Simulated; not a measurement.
# Y2Ru4Si4, a composed functional: a self-consistent calculation at fixed positions

Program: an electronic-structure code (development build), plane waves with its own PAW datasets. The cell is a crystal's, with a point defect. It was generated, and needn't be a real material.

## Input

Lengths are in Å, energies in eV and positions fractional. Keys for the starting density, mixing and convergence are left out.

```yaml
crystal:
  lattice:
    - [-2.177603, 2.285119, 4.912036]
    - [4.258668, -0.087402, -0.003981]
    - [2.0028, 6.251231, -4.724963]
  atoms:
    - { symbol: "Y", position: [0.973578, 0.91703, 0.973832] }
    - { symbol: "Y", position: [0.552854, 0.968522, 0.509527] }
    - { symbol: Ru, position: [0.103944, 0.276959, 0.619227] }
    - { symbol: Si, position: [0.570044, 0.195117, 0.140483] }
    - { symbol: Ru, position: [0.391469, 0.76924, 0.883136] }
    - { symbol: Ru, position: [0.901753, 0.791468, 0.381877] }
    - { symbol: Si, position: [0.053743, 0.302426, 0.304101] }
    - { symbol: Ru, position: [0.589961, 0.462743, 0.808271] }
    - { symbol: Si, position: [0.381519, 0.630226, 0.188322] }
    - { symbol: Si, position: [0.94749, 0.58018, 0.707547] }
kpoints:
  mp_grid: { grid: [4, 5, 3], shift: [0.5, 0.5, 0.5] }
magnetization:
  spin_polarized: false
scf:
  occupations: { method: fermi_dirac, width: 0.0217 }
  lower_state_search: "off"
hamiltonian:
  pseudopotentials: { kind: paw }
  xc: { exchange: { rpw86: 0.2, b88: 0.8 }, correlation: pbe }
basis:
  ecutwfc: 420
```

## Result

- Free energy: -33899.5014 eV per cell, -3389.9501 eV per atom (its zero depends on the PAW datasets)
- Energy extrapolated to zero smearing: -33899.4978 eV per cell
- Valence electrons: 102
- k-points at the start of the run: 30
- Spin: not polarised

Electrons near each atom are the smooth valence density's integral over a sphere (radii in Å: Y 1.40, Ru 1.40, Si 1.40). The spheres may overlap, only waves up to 11 Å⁻¹ are summed, and the values aren't ionic charges.

| Atom | Electrons |
|---|---|
| Y 1 | 9.01 |
| Y 2 | 8.91 |
| Ru 3 | 15.36 |
| Si 4 | 3.43 |
| Ru 5 | 15.36 |
| Ru 6 | 15.41 |
| Si 7 | 4.26 |
| Ru 8 | 15.54 |
| Si 9 | 3.80 |
| Si 10 | 4.13 |

Long-wave Fourier components of the smooth valence density, as its integral over the cell times exp(-iG·r), in electrons:

| h k l | d, Å | Re | Im |
|---|---|---|---|
| 0 0 1 | 7.684 | -4.22 | 20.3 |
| 1 0 0 | 5.271 | 1.02 | 1.77 |
| 1 0 -1 | 4.860 | -22.1 | 8.32 |
| 1 0 1 | 3.968 | -7.71 | -16.3 |
| 1 -1 -1 | 3.899 | 3.24 | -5.29 |
| 0 1 0 | 3.898 | 0.68 | 12.3 |
| 0 0 2 | 3.842 | 2.60 | 17.9 |
| 1 -1 0 | 3.812 | 12.1 | 4.73 |
| 0 1 1 | 3.692 | 2.88 | -2.55 |
| 1 0 -2 | 3.480 | 15.6 | 7.85 |
| 0 1 -1 | 3.294 | -10.5 | 19.5 |
| 1 -1 -2 | 3.217 | -17.2 | 2.07 |
| 1 -1 1 | 3.075 | -8.20 | -4.13 |
| 0 1 2 | 2.952 | -9.03 | 6.50 |

This state isn't known to be the ground state.
